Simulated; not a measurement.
# V, r2SCAN: a self-consistent calculation at fixed positions

Program: an electronic-structure code (development build), plane waves with its own PAW datasets. The system is an isolated atom, molecule or cluster in a periodic box.

## Input

Lengths are in Å, energies in eV and positions fractional. Keys for the starting density, mixing and convergence are left out.

```yaml
crystal:
  lattice:
    - [8.316149, 0.0, 0.0]
    - [0.0, 8.742576, 0.0]
    - [0.0, 0.0, 8.577568]
  atoms:
    - { symbol: V, position: [0.5, 0.5, 0.5], spin: 3.0 }
kpoints:
  mp_grid: { grid: [1, 1, 1], shift: [0.0, 0.0, 0.0] }
magnetization:
  spin_polarized: true
scf:
  occupations: { method: gaussian, width: 0.0354 }
hamiltonian:
  pseudopotentials: { kind: paw }
  xc: r2scan
basis:
  ecutwfc: 500
```

## Result

- Free energy: -2912.4308 eV per cell, -2912.4308 eV per atom (its zero depends on the PAW datasets)
- Energy extrapolated to zero smearing: -2912.4308 eV per cell
- Valence electrons: 13
- k-points at the start of the run: 1 (the crystal's symmetry wasn't imposed)
- Spin: collinear
- Total spin moment of the cell: about 5.0 μB

Electrons near each atom are the smooth valence density's integral over a sphere (radii in Å: V 1.40). The spheres may overlap, only waves up to 11 Å⁻¹ are summed, and the values aren't ionic charges. The spin moments are the program's own, from other spheres that don't overlap.

| Atom | Electrons | Spin moment, μB |
|---|---|---|
| V 1 | 11.69 | 4.97 |

Long-wave Fourier components of the smooth valence density, as its integral over the cell times exp(-iG·r), in electrons:

| h k l | d, Å | Re | Im |
|---|---|---|---|
| 0 1 0 | 8.743 | -12.1 | 0.00 |
| 0 0 1 | 8.578 | -12.1 | 0.00 |
| 1 0 0 | 8.316 | -12.1 | 0.00 |
| 0 1 1 | 6.123 | 11.4 | 0.00 |
| 0 1 -1 | 6.123 | 11.5 | 0.00 |
| 1 1 0 | 6.026 | 11.4 | 0.00 |
| 1 -1 0 | 6.026 | 11.3 | 0.00 |
| 1 0 1 | 5.971 | 11.3 | 0.00 |
| 1 0 -1 | 5.971 | 11.4 | 0.00 |
| 1 1 1 | 4.931 | -10.7 | 0.00 |
| 1 1 -1 | 4.931 | -10.9 | 0.00 |
| 1 -1 1 | 4.931 | -10.7 | 0.00 |
| 1 -1 -1 | 4.931 | -10.7 | 0.00 |
| 0 2 0 | 4.371 | 10.3 | 0.00 |

This state isn't known to be the ground state.
